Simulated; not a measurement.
# Bi2PrBrO4, r2SCAN: a self-consistent calculation at fixed positions

Program: an electronic-structure code (development build), plane waves with its own PAW datasets. The cell matches entry 1526509 of the Crystallography Open Database, at 1.010 times its volume per atom.

## Input

Lengths are in Å, energies in eV and positions fractional. Keys for the starting density, mixing and convergence are left out.

```yaml
crystal:
  lattice:
    - [3.949996, 0.0, 0.0]
    - [0.0, 3.949996, 0.0]
    - [0.0, 0.0, 9.260295]
  atoms:
    - { symbol: Bi, position: [0.5, 0.5, 0.7234] }
    - { symbol: Bi, position: [0.5, 0.5, 0.2766] }
    - { symbol: Pr, position: [0.0, 0.0, 0.0] }
    - { symbol: Br, position: [0.0, 0.0, 0.5] }
    - { symbol: O, position: [0.5, 0.0, 0.84] }
    - { symbol: O, position: [0.0, 0.5, 0.84] }
    - { symbol: O, position: [0.5, 0.0, 0.16] }
    - { symbol: O, position: [0.0, 0.5, 0.16] }
kpoints:
  mp_grid: { grid: [5, 5, 2], shift: [0.5, 0.5, 0.5] }
magnetization:
  spin_polarized: false
scf:
  occupations: { method: gaussian, width: 0.0441 }
  lower_state_search: standard
hamiltonian:
  pseudopotentials: { kind: paw }
  xc: r2scan
basis:
  ecutwfc: 500
```

## Result

- Free energy: -36842.8817 eV per cell, -4605.3602 eV per atom (its zero depends on the PAW datasets)
- Energy extrapolated to zero smearing: -36842.8746 eV per cell
- Valence electrons: 74
- k-points at the start of the run: 25 (the crystal's symmetry wasn't imposed)
- Spin: not polarised

Electrons near each atom are the smooth valence density's integral over a sphere (radii in Å: Bi 1.40, Pr 1.40, Br 1.40, O 0.95). The spheres may overlap, only waves up to 11 Å⁻¹ are summed, and the values aren't ionic charges.

| Atom | Electrons |
|---|---|
| Bi 1 | 12.68 |
| Bi 2 | 12.68 |
| Pr 3 | 10.34 |
| Br 4 | 6.10 |
| O 5 | 5.71 |
| O 6 | 5.71 |
| O 7 | 5.71 |
| O 8 | 5.71 |

Long-wave Fourier components of the smooth valence density, as its integral over the cell times exp(-iG·r), in electrons:

| h k l | d, Å | Re | Im |
|---|---|---|---|
| 0 0 1 | 9.260 | 13.2 | 0.00 |
| 0 0 2 | 4.630 | -16.2 | 0.00 |
| 0 1 0 | 3.950 | -7.78 | 0.00 |
| 1 0 0 | 3.950 | -7.78 | 0.00 |
| 0 1 1 | 3.633 | 6.39 | 0.00 |
| 0 1 -1 | 3.633 | 6.39 | 0.00 |
| 1 0 1 | 3.633 | 6.39 | 0.00 |
| 1 0 -1 | 3.633 | 6.39 | 0.00 |
| 0 0 3 | 3.087 | -7.82 | 0.00 |
| 0 1 2 | 3.005 | 23.3 | 0.00 |
| 0 1 -2 | 3.005 | 23.3 | 0.00 |
| 1 0 2 | 3.005 | 23.3 | 0.00 |
| 1 0 -2 | 3.005 | 23.3 | 0.00 |
| 1 1 0 | 2.793 | 4.72 | 0.00 |

This state isn't known to be the ground state.
